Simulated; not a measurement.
# ScAu, a composed functional: a self-consistent calculation at fixed positions

Program: an electronic-structure code (development build), plane waves with its own PAW datasets. The cell is a known structure type with other elements put in, at an estimated volume. It was generated, and needn't be a real material.

## Input

Lengths are in Å, energies in eV and positions fractional. Keys for the starting density, mixing and convergence are left out.

```yaml
crystal:
  lattice:
    - [0.0, 2.729062, 2.729062]
    - [2.729062, 0.0, 2.729062]
    - [2.729062, 2.729062, 0.0]
  atoms:
    - { symbol: Sc, position: [0.0, 0.0, 0.0] }
    - { symbol: Au, position: [0.5, 0.5, 0.5] }
kpoints:
  mp_grid: { grid: [6, 6, 6], shift: [0.0, 0.0, 0.0] }
magnetization:
  spin_polarized: false
scf:
  occupations: { method: fermi_dirac, width: 0.1195 }
  lower_state_search: "off"
hamiltonian:
  pseudopotentials: { kind: paw }
  xc:
    exchange: { pbe: { weight: 1.0, kappa: 0.692, mu: 0.1794 } }
    correlation: pbesol
basis:
  ecutwfc: 420
```

## Result

- Free energy: -15225.6071 eV per cell, -7612.8035 eV per atom (its zero depends on the PAW datasets)
- Energy extrapolated to zero smearing: -15225.5720 eV per cell
- Valence electrons: 30
- k-points at the start of the run: 16
- Spin: not polarised

Electrons near each atom are the smooth valence density's integral over a sphere (radii in Å: Sc 1.40, Au 1.40). The spheres may overlap, only waves up to 11 Å⁻¹ are summed, and the values aren't ionic charges.

| Atom | Electrons |
|---|---|
| Sc 1 | 9.62 |
| Au 2 | 18.04 |

Long-wave Fourier components of the smooth valence density, as the integral over the cell of the density times exp(-iG·r), in electrons:

| h k l | d, Å | Re | Im |
|---|---|---|---|
| 0 0 1 | 3.151 | -5.66 | 0.00 |
| 0 1 0 | 3.151 | -5.66 | 0.00 |
| 1 0 0 | 3.151 | -5.66 | 0.00 |
| 1 1 1 | 3.151 | -5.66 | 0.00 |
| 0 1 1 | 2.729 | 16.4 | 0.00 |
| 1 0 1 | 2.729 | 16.4 | 0.00 |
| 1 1 0 | 2.729 | 16.4 | 0.00 |
| 0 1 -1 | 1.930 | 10.5 | 0.00 |
| 1 0 -1 | 1.930 | 10.5 | 0.00 |
| 1 1 2 | 1.930 | 10.5 | 0.00 |
| 1 2 1 | 1.930 | 10.5 | 0.00 |
| 1 -1 0 | 1.930 | 10.5 | 0.00 |
| 2 1 1 | 1.930 | 10.5 | 0.00 |
| 1 1 -1 | 1.646 | -1.77 | 0.00 |

This state isn't known to be the ground state.
